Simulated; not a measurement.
# O6Sr2CuTe, r2SCAN: a self-consistent calculation at fixed positions

Program: an electronic-structure code (development build), plane waves with its own PAW datasets. The cell is strained, with displaced atoms. It was generated, and needn't be a real material.

## Input

Lengths are in Å, energies in eV and positions fractional. Keys for the starting density, mixing and convergence are left out.

```yaml
crystal:
  lattice:
    - [0.015586, 5.228936, 0.067705]
    - [5.247176, 0.015586, 0.036978]
    - [2.602557, 2.569487, -4.080599]
  atoms:
    - { symbol: O, position: [0.206188, 0.263659, 0.027412] }
    - { symbol: O, position: [0.280419, 0.745719, 0.050403] }
    - { symbol: O, position: [0.824019, 0.711285, 0.976326] }
    - { symbol: O, position: [0.721504, 0.184741, 0.021382] }
    - { symbol: O, position: [0.268498, 0.261558, 0.445286] }
    - { symbol: O, position: [0.712967, 0.755092, 0.54009] }
    - { symbol: Sr, position: [0.772312, 0.236816, 0.53245] }
    - { symbol: Sr, position: [0.269122, 0.767135, 0.478076] }
    - { symbol: Cu, position: [0.009669, 0.990617, 0.040819] }
    - { symbol: Te, position: [0.481917, 0.490622, 0.021053] }
kpoints:
  mp_grid: { grid: [4, 4, 4], shift: [0.0, 0.0, 0.0] }
magnetization:
  spin_polarized: false
scf:
  occupations: { method: fermi_dirac }
  lower_state_search: "off"
hamiltonian:
  pseudopotentials: { kind: paw }
  xc: r2scan
basis:
  ecutwfc: 500
```

## Result

- Free energy: -24149.4352 eV per cell, -2414.9435 eV per atom (its zero depends on the PAW datasets)
- Energy extrapolated to zero smearing: -24149.3929 eV per cell
- Valence electrons: 91
- k-points at the start of the run: 36
- Spin: not polarised

Electrons near each atom are the smooth valence density's integral over a sphere (radii in Å: O 0.95, Sr 1.40, Cu 1.40, Te 1.40). The spheres may overlap, only waves up to 11 Å⁻¹ are summed, and the values aren't ionic charges.

| Atom | Electrons |
|---|---|
| O 1 | 5.96 |
| O 2 | 6.02 |
| O 3 | 5.77 |
| O 4 | 5.81 |
| O 5 | 5.95 |
| O 6 | 5.79 |
| Sr 7 | 8.13 |
| Sr 8 | 8.18 |
| Cu 9 | 19.87 |
| Te 10 | 16.12 |

Long-wave Fourier components of the smooth valence density, as the integral over the cell of the density times exp(-iG·r), in electrons:

| h k l | d, Å | Re | Im |
|---|---|---|---|
| 1 0 0 | 4.470 | 4.86 | -2.78 |
| 0 1 0 | 4.457 | 5.95 | 0.60 |
| 0 1 1 | 4.402 | 1.99 | -2.65 |
| 1 0 1 | 4.367 | -0.41 | -4.13 |
| 0 0 1 | 4.132 | 24.9 | -8.10 |
| 1 1 1 | 3.714 | 23.4 | -0.84 |
| 1 -1 0 | 3.693 | 23.3 | 1.91 |
| 1 1 0 | 2.801 | 21.7 | 2.01 |
| 1 -1 -1 | 2.765 | 20.7 | 1.18 |
| 1 -1 1 | 2.742 | 20.9 | -5.99 |
| 1 1 2 | 2.724 | 18.9 | -11.4 |
| 0 2 1 | 2.623 | 23.0 | -5.50 |
| 2 0 1 | 2.614 | 22.2 | -1.99 |
| 1 0 -1 | 2.463 | 13.3 | 0.10 |

This state isn't known to be the ground state.
